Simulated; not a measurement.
# H3MgK, a composed functional: a self-consistent calculation at fixed positions

Program: an electronic-structure code (development build), plane waves with its own PAW datasets. The cell is strained, with displaced atoms. It was generated, and needn't be a real material.

## Input

Lengths are in Å, energies in eV and positions fractional. Keys for the starting density, mixing and convergence are left out.

```yaml
crystal:
  lattice:
    - [4.118259, -0.024344, 0.073681]
    - [-0.024344, 4.026416, 0.015768]
    - [0.073681, 0.015768, 4.114844]
  atoms:
    - { symbol: H, position: [0.007693, 0.513183, 0.470117] }
    - { symbol: H, position: [0.490431, 0.989953, 0.493511] }
    - { symbol: H, position: [0.504882, 0.479826, 0.963157] }
    - { symbol: Mg, position: [0.529018, 0.459804, 0.553769] }
    - { symbol: K, position: [0.974139, 0.976481, 0.001748] }
kpoints:
  mp_grid: { grid: [3, 3, 3], shift: [0, 0, 0] }
magnetization:
  spin_polarized: false
scf:
  occupations: { method: fermi_dirac, width: 0.021 }
hamiltonian:
  pseudopotentials: { kind: paw }
  xc:
    exchange: hjs_pbesol
    correlation: pbesol
    exx: { coeff: 0.174, omega: 0.18 }
basis:
  ecutwfc: 420
```

## Result

The hybrid ran on the mesh above. Its free energy and density were then corrected to a 5×5×5 mesh, by adding the change that a PBEsol run showed between the two meshes.

- Free energy: -3484.1063 eV per cell, -696.8213 eV per atom (its zero depends on the PAW datasets)
- Valence electrons: 22
- k-points at the start of the run: 14
- Spin: not polarised

Electrons near each atom are the smooth valence density's integral over a sphere (radii in Å: H 0.66, Mg 1.40, K 1.40). The spheres may overlap, only waves up to 11 Å⁻¹ are summed, and the values aren't ionic charges.

| Atom | Electrons |
|---|---|
| H 1 | 0.63 |
| H 2 | 0.64 |
| H 3 | 0.67 |
| Mg 4 | 9.04 |
| K 5 | 7.85 |

Long-wave Fourier components of the smooth valence density, as its integral over the cell times exp(-iG·r), in electrons:

| h k l | d, Å | Re | Im |
|---|---|---|---|
| 1 0 0 | 4.116 | -2.51 | 2.42 |
| 0 0 1 | 4.113 | -2.10 | 2.61 |
| 0 1 0 | 4.026 | -2.38 | -1.05 |
| 1 0 1 | 2.963 | 10.2 | -3.00 |
| 1 -1 0 | 2.896 | 10.4 | -3.04 |
| 0 1 1 | 2.889 | 11.0 | -0.23 |
| 0 1 -1 | 2.865 | 9.69 | 4.55 |
| 1 1 0 | 2.861 | 10.7 | 2.04 |
| 1 0 -1 | 2.858 | 10.8 | 2.33 |
| 1 -1 1 | 2.390 | 1.27 | 4.72 |
| 1 1 1 | 2.383 | -0.54 | 3.21 |
| 1 -1 -1 | 2.346 | -0.67 | 0.34 |
| 1 1 -1 | 2.316 | -0.40 | -1.56 |
| 2 0 0 | 2.058 | 9.94 | -1.13 |

This state isn't known to be the ground state.
